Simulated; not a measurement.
# In4O7Cd2, r2SCAN: a self-consistent calculation at fixed positions

Program: an electronic-structure code (development build), plane waves with its own PAW datasets. The cell is a crystal's, with a point defect. It was generated, and needn't be a real material.

## Input

Lengths are in Å, energies in eV and positions fractional. Keys for the starting density, mixing and convergence are left out.

```yaml
crystal:
  lattice:
    - [-0.055209, 4.74273, 4.172334]
    - [4.400687, -0.0772, 4.194324]
    - [4.421398, 4.785431, -0.09791]
  atoms:
    - { symbol: In, position: [0.625689, 0.625221, 0.615964] }
    - { symbol: In, position: [0.11871, 0.587173, 0.634893] }
    - { symbol: In, position: [0.643506, 0.625535, 0.123008] }
    - { symbol: In, position: [0.6309, 0.1265, 0.614569] }
    - { symbol: O, position: [0.841274, 0.385856, 0.382105] }
    - { symbol: O, position: [0.832941, 0.870487, 0.421017] }
    - { symbol: O, position: [0.406932, 0.815067, 0.396822] }
    - { symbol: O, position: [0.399584, 0.879027, 0.851645] }
    - { symbol: O, position: [0.396373, 0.392262, 0.378039] }
    - { symbol: O, position: [0.841267, 0.415089, 0.88455] }
    - { symbol: O, position: [0.405897, 0.376063, 0.82855] }
    - { symbol: Cd, position: [0.014258, 0.981187, 0.004797] }
    - { symbol: Cd, position: [0.241205, 0.259955, 0.279276] }
kpoints:
  mp_grid: { grid: [4, 4, 4], shift: [0.5, 0.5, 0.0] }
magnetization:
  spin_polarized: false
scf:
  occupations: { method: methfessel_paxton, width: 0.0199 }
  lower_state_search: "off"
hamiltonian:
  pseudopotentials: { kind: paw }
  xc: r2scan
basis:
  ecutwfc: 500
```

## Result

- Free energy: -42961.9760 eV per cell, -3304.7674 eV per atom (its zero depends on the PAW datasets)
- Energy extrapolated to zero smearing: -42961.9760 eV per cell
- Valence electrons: 134
- k-points at the start of the run: 32
- Spin: not polarised

Electrons near each atom are the smooth valence density's integral over a sphere (radii in Å: In 1.40, O 0.95, Cd 1.40). The spheres may overlap, only waves up to 11 Å⁻¹ are summed, and the values aren't ionic charges.

| Atom | Electrons |
|---|---|
| In 1 | 12.15 |
| In 2 | 11.80 |
| In 3 | 11.84 |
| In 4 | 12.04 |
| O 5 | 5.82 |
| O 6 | 5.83 |
| O 7 | 5.74 |
| O 8 | 5.78 |
| O 9 | 5.86 |
| O 10 | 5.80 |
| O 11 | 5.77 |
| Cd 12 | 18.85 |
| Cd 13 | 18.91 |

Long-wave Fourier components of the smooth valence density, as its integral over the cell times exp(-iG·r), in electrons:

| h k l | d, Å | Re | Im |
|---|---|---|---|
| 0 0 1 | 5.230 | -8.20 | -3.50 |
| 0 1 0 | 5.189 | -7.40 | -3.08 |
| 1 0 0 | 5.163 | -4.54 | -1.12 |
| 1 1 1 | 5.076 | 7.67 | -4.27 |
| 1 0 1 | 4.801 | 5.22 | -5.62 |
| 0 1 1 | 4.438 | 2.38 | 0.97 |
| 1 1 0 | 4.231 | -2.05 | -5.17 |
| 1 -1 0 | 3.272 | 24.7 | -0.57 |
| 1 1 2 | 3.246 | 32.4 | -3.36 |
| 0 1 -1 | 3.217 | 23.9 | 3.58 |
| 2 1 1 | 3.133 | 32.5 | -5.56 |
| 1 0 -1 | 3.090 | 23.9 | 1.77 |
| 1 2 1 | 3.036 | 31.3 | 1.95 |
| 1 -1 1 | 2.861 | 18.3 | -33.6 |

This state isn't known to be the ground state.
